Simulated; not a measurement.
# Ga4Cl4Te4, r2SCAN: a self-consistent calculation at fixed positions

Program: an electronic-structure code (development build), plane waves with its own PAW datasets. The cell is strained, with displaced atoms. It was generated, and needn't be a real material.

## Input

Lengths are in Å, energies in eV and positions fractional. Keys for the starting density, mixing and convergence are left out.

```yaml
crystal:
  lattice:
    - [5.953842, 0.08913, 0.027795]
    - [0.220326, 15.017214, -0.231824]
    - [0.019388, -0.065416, 4.105324]
  atoms:
    - { symbol: Ga, position: [0.988011, 0.331301, 0.006415] }
    - { symbol: Ga, position: [0.023673, 0.693296, 0.959057] }
    - { symbol: Ga, position: [0.558574, 0.189623, 0.525151] }
    - { symbol: Ga, position: [0.469954, 0.81694, 0.536095] }
    - { symbol: Cl, position: [0.282084, 0.440633, 0.966693] }
    - { symbol: Cl, position: [0.755679, 0.572177, 0.973478] }
    - { symbol: Cl, position: [0.738, 0.053318, 0.434349] }
    - { symbol: Cl, position: [0.224934, 0.926322, 0.494799] }
    - { symbol: Te, position: [0.320844, 0.139406, 0.985296] }
    - { symbol: Te, position: [0.743123, 0.862517, 0.015928] }
    - { symbol: Te, position: [0.7496, 0.37239, 0.54522] }
    - { symbol: Te, position: [0.235888, 0.651125, 0.508764] }
kpoints:
  mp_grid: { grid: [3, 2, 5], shift: [0.5, 0.0, 0.0] }
magnetization:
  spin_polarized: false
scf:
  occupations: { method: fermi_dirac }
  lower_state_search: "off"
hamiltonian:
  pseudopotentials: { kind: paw }
  xc: r2scan
basis:
  ecutwfc: 500
```

## Result

- Free energy: -47481.2916 eV per cell, -3956.7743 eV per atom (its zero depends on the PAW datasets)
- Energy extrapolated to zero smearing: -47481.2914 eV per cell
- Valence electrons: 144
- k-points at the start of the run: 16
- Spin: not polarised

Electrons near each atom are the smooth valence density's integral over a sphere (radii in Å: Ga 1.40, Cl 1.28, Te 1.40). The spheres may overlap, only waves up to 11 Å⁻¹ are summed, and the values aren't ionic charges.

| Atom | Electrons |
|---|---|
| Ga 1 | 11.87 |
| Ga 2 | 12.06 |
| Ga 3 | 11.93 |
| Ga 4 | 11.99 |
| Cl 5 | 6.16 |
| Cl 6 | 6.17 |
| Cl 7 | 6.20 |
| Cl 8 | 6.24 |
| Te 9 | 14.06 |
| Te 10 | 14.02 |
| Te 11 | 14.07 |
| Te 12 | 14.19 |

Long-wave Fourier components of the smooth valence density, as its integral over the cell times exp(-iG·r), in electrons:

| h k l | d, Å | Re | Im |
|---|---|---|---|
| 0 1 0 | 15.007 | -0.49 | 3.28 |
| 0 2 0 | 7.503 | -24.6 | 4.27 |
| 1 0 0 | 5.952 | -4.99 | 2.66 |
| 1 1 0 | 5.590 | -12.6 | 6.99 |
| 1 -1 0 | 5.477 | -29.9 | -5.65 |
| 0 3 0 | 5.002 | 0.17 | -6.90 |
| 1 2 0 | 4.732 | -29.0 | 8.41 |
| 1 -2 0 | 4.596 | 30.5 | -1.51 |
| 0 0 1 | 4.104 | 0.69 | 9.73 |
| 0 1 -1 | 3.990 | -3.60 | 4.16 |
| 0 1 1 | 3.927 | -4.51 | -6.52 |
| 1 3 0 | 3.887 | 39.7 | -3.41 |
| 1 -3 0 | 3.774 | 45.4 | -1.44 |
| 0 4 0 | 3.752 | -45.2 | 7.50 |

This state isn't known to be the ground state.
